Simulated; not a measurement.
# Ir4Sn4, PBE: a self-consistent calculation at fixed positions

Program: an electronic-structure code (development build), plane waves with its own PAW datasets. The cell is disordered. It was generated, and needn't be a real material.

## Input

Lengths are in Å, energies in eV and positions fractional. Keys for the starting density, mixing and convergence are left out.

```yaml
crystal:
  lattice:
    - [6.106752, 0.928981, 0.697546]
    - [0.171026, 5.489436, -0.03198]
    - [0.866184, 0.105238, 5.08215]
  atoms:
    - { symbol: Ir, position: [0.721929, 0.064759, 0.273177] }
    - { symbol: Ir, position: [0.439948, 0.59485, 0.217048] }
    - { symbol: Ir, position: [0.024356, 0.301813, 0.855526] }
    - { symbol: Ir, position: [0.170749, 0.097888, 0.299324] }
    - { symbol: Sn, position: [0.630662, 0.416314, 0.686336] }
    - { symbol: Sn, position: [0.734298, 0.873216, 0.774828] }
    - { symbol: Sn, position: [0.975615, 0.597755, 0.307392] }
    - { symbol: Sn, position: [0.308375, 0.843508, 0.717548] }
kpoints:
  mp_grid: { grid: [3, 4, 4], shift: [0.0, 0.0, 0.5] }
magnetization:
  spin_polarized: false
scf:
  occupations: { method: fermi_dirac }
  lower_state_search: "off"
hamiltonian:
  pseudopotentials: { kind: paw }
  xc: pbe
basis:
  ecutwfc: 420
```

## Result

- Free energy: -71832.8922 eV per cell, -8979.1115 eV per atom (its zero depends on the PAW datasets)
- Energy extrapolated to zero smearing: -71832.7475 eV per cell
- Valence electrons: 124
- k-points at the start of the run: 24
- Spin: not polarised

Electrons near each atom are the smooth valence density's integral over a sphere (radii in Å: Ir 1.40, Sn 1.40). The spheres may overlap, only waves up to 11 Å⁻¹ are summed, and the values aren't ionic charges.

| Atom | Electrons |
|---|---|
| Ir 1 | 15.76 |
| Ir 2 | 15.72 |
| Ir 3 | 15.75 |
| Ir 4 | 15.69 |
| Sn 5 | 12.42 |
| Sn 6 | 12.38 |
| Sn 7 | 12.35 |
| Sn 8 | 12.31 |

Long-wave Fourier components of the smooth valence density, as its integral over the cell times exp(-iG·r), in electrons:

| h k l | d, Å | Re | Im |
|---|---|---|---|
| 1 0 0 | 5.872 | 3.51 | 5.06 |
| 0 1 0 | 5.400 | 3.45 | -0.84 |
| 0 0 1 | 4.950 | -3.61 | -7.89 |
| 1 0 1 | 4.447 | -4.06 | -3.09 |
| 1 1 0 | 4.390 | 6.74 | -15.1 |
| 0 1 -1 | 3.708 | -2.31 | -1.47 |
| 1 -1 0 | 3.659 | 0.89 | 15.4 |
| 1 1 1 | 3.631 | 10.4 | -5.51 |
| 0 1 1 | 3.592 | -3.60 | -5.21 |
| 1 0 -1 | 3.351 | 9.53 | 1.86 |
| 1 -1 1 | 3.263 | 4.23 | 9.49 |
| 1 1 -1 | 3.021 | -15.5 | -0.55 |
| 2 0 0 | 2.936 | -4.81 | -9.45 |
| 2 0 1 | 2.907 | 11.2 | -3.19 |

This state isn't known to be the ground state.
